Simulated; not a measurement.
# Rh2Sn4, BLYP: a self-consistent calculation at fixed positions

Program: an electronic-structure code (development build), plane waves with its own PAW datasets. The cell matches entry 1539290 of the Crystallography Open Database, at 1.031 times its volume per atom.

## Input

Lengths are in Å, energies in eV and positions fractional. Keys for the starting density, mixing and convergence are left out.

```yaml
crystal:
  lattice:
    - [-3.231407, 3.231407, 2.850082]
    - [3.231407, -3.231407, 2.850082]
    - [3.231407, 3.231407, -2.850082]
  atoms:
    - { symbol: Rh, position: [0.25, 0.25, 0.0] }
    - { symbol: Rh, position: [0.75, 0.75, 0.0] }
    - { symbol: Sn, position: [0.66, 0.16, 0.82] }
    - { symbol: Sn, position: [0.16, 0.34, 0.5] }
    - { symbol: Sn, position: [0.34, 0.84, 0.18] }
    - { symbol: Sn, position: [0.84, 0.66, 0.5] }
kpoints:
  mp_grid: { grid: [4, 4, 4], shift: [0.5, 0.5, 0.5] }
magnetization:
  spin_polarized: false
scf:
  occupations: { method: fermi_dirac }
  lower_state_search: "off"
hamiltonian:
  pseudopotentials: { kind: paw }
  xc: blyp
basis:
  ecutwfc: 420
```

## Result

- Free energy: -36997.6266 eV per cell, -6166.2711 eV per atom (its zero depends on the PAW datasets)
- Energy extrapolated to zero smearing: -36997.5958 eV per cell
- Valence electrons: 90
- k-points at the start of the run: 11
- Spin: not polarised

Electrons near each atom are the smooth valence density's integral over a sphere (radii in Å: Rh 1.40, Sn 1.40). The spheres may overlap, only waves up to 11 Å⁻¹ are summed, and the values aren't ionic charges.

| Atom | Electrons |
|---|---|
| Rh 1 | 16.38 |
| Rh 2 | 16.38 |
| Sn 3 | 12.33 |
| Sn 4 | 12.33 |
| Sn 5 | 12.33 |
| Sn 6 | 12.33 |

Long-wave Fourier components of the smooth valence density, as its integral over the cell times exp(-iG·r), in electrons:

| h k l | d, Å | Re | Im |
|---|---|---|---|
| 1 -1 0 | 4.570 | 15.3 | 0.00 |
| 0 0 1 | 4.570 | 15.3 | 0.00 |
| 1 -1 -1 | 3.231 | 8.14 | 0.00 |
| 1 -1 1 | 3.231 | 8.14 | 0.00 |
| 1 1 -1 | 2.850 | 10.6 | 0.00 |
| 0 1 1 | 2.578 | 21.6 | 0.00 |
| 1 -2 0 | 2.578 | -21.6 | 0.00 |
| 1 -2 1 | 2.578 | 21.6 | 0.00 |
| 2 -1 0 | 2.578 | 21.6 | 0.00 |
| 2 -1 -1 | 2.578 | -21.6 | 0.00 |
| 0 1 -2 | 2.578 | -21.6 | 0.00 |
| 1 0 1 | 2.578 | -21.6 | 0.00 |
| 1 0 -2 | 2.578 | 21.6 | 0.00 |
| 0 2 -1 | 2.418 | -25.0 | 0.00 |

This state isn't known to be the ground state.
